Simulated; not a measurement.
# ScSnAg2Se4, PBE: a self-consistent calculation at fixed positions

Program: an electronic-structure code (development build), plane waves with its own PAW datasets. The cell is a slab in vacuum. It was generated, and needn't be a real material.

## Input

Lengths are in Å, energies in eV and positions fractional. Keys for the starting density, mixing and convergence are left out.

```yaml
crystal:
  lattice:
    - [8.100302, 0.0, 0.0]
    - [-0.008984, -6.864673, 0.0]
    - [0.0, 0.0, 15.651896]
  atoms:
    - { symbol: Sc, position: [0.068028, 0.112318, 0.026511] }
    - { symbol: Sn, position: [0.620435, 0.098281, 0.049529] }
    - { symbol: Ag, position: [0.809607, 0.57705, 0.062486] }
    - { symbol: Ag, position: [0.381893, 0.59469, 0.037742] }
    - { symbol: Se, position: [0.912025, 0.769755, 0.189958] }
    - { symbol: Se, position: [0.400846, 0.84843, 0.142021] }
    - { symbol: Se, position: [0.794039, 0.278448, 0.127591] }
    - { symbol: Se, position: [0.279387, 0.372993, 0.203369] }
kpoints:
  mp_grid: { grid: [3, 3, 1], shift: [0.0, 0.0, 0.0] }
magnetization:
  spin_polarized: false
scf:
  occupations: { method: fermi_dirac }
  lower_state_search: "off"
hamiltonian:
  pseudopotentials: { kind: paw }
  xc: pbe
basis:
  ecutwfc: 420
```

## Result

- Free energy: -45210.7955 eV per cell, -5651.3494 eV per atom (its zero depends on the PAW datasets)
- Energy extrapolated to zero smearing: -45210.6237 eV per cell
- Valence electrons: 127
- k-points at the start of the run: 5
- Spin: not polarised

Electrons near each atom are the smooth valence density's integral over a sphere (radii in Å: Sc 1.40, Sn 1.40, Ag 1.40, Se 1.40). The spheres may overlap, only waves up to 11 Å⁻¹ are summed, and the values aren't ionic charges.

| Atom | Electrons |
|---|---|
| Sc 1 | 9.15 |
| Sn 2 | 12.30 |
| Ag 3 | 18.10 |
| Ag 4 | 17.94 |
| Se 5 | 14.69 |
| Se 6 | 14.81 |
| Se 7 | 15.32 |
| Se 8 | 14.55 |

Long-wave Fourier components of the smooth valence density, as its integral over the cell times exp(-iG·r), in electrons:

| h k l | d, Å | Re | Im |
|---|---|---|---|
| 0 0 1 | 15.652 | 89.8 | -71.1 |
| 1 0 0 | 8.100 | -5.15 | 8.07 |
| 0 0 2 | 7.826 | 20.5 | -79.6 |
| 1 0 1 | 7.194 | -5.61 | 10.1 |
| 1 0 -1 | 7.194 | -9.76 | 11.9 |
| 0 1 0 | 6.865 | -15.2 | 6.30 |
| 0 1 1 | 6.287 | -5.74 | 12.3 |
| 0 1 -1 | 6.287 | -14.9 | -4.22 |
| 1 0 2 | 5.628 | 1.68 | 15.4 |
| 1 0 -2 | 5.628 | -22.3 | 7.66 |
| 1 -1 0 | 5.240 | -4.22 | 6.39 |
| 1 1 0 | 5.234 | 3.92 | -0.86 |
| 0 0 3 | 5.217 | -13.0 | -40.1 |
| 0 1 2 | 5.161 | 1.85 | 6.94 |

This state isn't known to be the ground state.
